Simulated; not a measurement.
# HgBa2, r2SCAN: a self-consistent calculation at fixed positions

Program: an electronic-structure code (development build), plane waves with its own PAW datasets. The cell is a known structure type with other elements put in, at an estimated volume. It was generated, and needn't be a real material.

## Input

Lengths are in Å, energies in eV and positions fractional. Keys for the starting density, mixing and convergence are left out.

```yaml
crystal:
  lattice:
    - [0.0, 4.307643, 0.0]
    - [4.307643, 0.0, 0.0]
    - [2.153821, 2.153821, -7.663409]
  atoms:
    - { symbol: Hg, position: [0.0, 0.0, 0.0] }
    - { symbol: Ba, position: [0.37, 0.37, 0.26] }
    - { symbol: Ba, position: [0.63, 0.63, 0.74] }
kpoints:
  mp_grid: { grid: [4, 4, 3], shift: [0.0, 0.0, 0.0] }
magnetization:
  spin_polarized: false
scf:
  occupations: { method: fermi_dirac }
  lower_state_search: "off"
hamiltonian:
  pseudopotentials: { kind: paw }
  xc: r2scan
basis:
  ecutwfc: 500
```

## Result

- Free energy: -25758.0320 eV per cell, -8586.0107 eV per atom (its zero depends on the PAW datasets)
- Energy extrapolated to zero smearing: -25757.9775 eV per cell
- Valence electrons: 40
- k-points at the start of the run: 17
- Spin: not polarised

Electrons near each atom are the smooth valence density's integral over a sphere (radii in Å: Hg 1.40, Ba 1.40). The spheres may overlap, only waves up to 11 Å⁻¹ are summed, and the values aren't ionic charges.

| Atom | Electrons |
|---|---|
| Hg 1 | 18.58 |
| Ba 2 | 7.33 |
| Ba 3 | 7.33 |

Long-wave Fourier components of the smooth valence density, as its integral over the cell times exp(-iG·r), in electrons:

| h k l | d, Å | Re | Im |
|---|---|---|---|
| 0 0 1 | 7.663 | 17.5 | 0.00 |
| 0 1 0 | 4.147 | 8.27 | 0.00 |
| 0 1 1 | 4.147 | 8.27 | 0.00 |
| 1 0 0 | 4.147 | 8.27 | 0.00 |
| 1 0 1 | 4.147 | 8.27 | 0.00 |
| 0 0 2 | 3.832 | 5.19 | 0.00 |
| 0 1 2 | 3.293 | 19.5 | 0.00 |
| 0 1 -1 | 3.293 | 19.5 | 0.00 |
| 1 0 2 | 3.293 | 19.5 | 0.00 |
| 1 0 -1 | 3.293 | 19.5 | 0.00 |
| 1 1 1 | 3.046 | 19.7 | 0.00 |
| 1 -1 0 | 3.046 | 19.7 | 0.00 |
| 1 -1 1 | 2.831 | 11.4 | 0.00 |
| 1 -1 -1 | 2.831 | 11.4 | 0.00 |

This state isn't known to be the ground state.
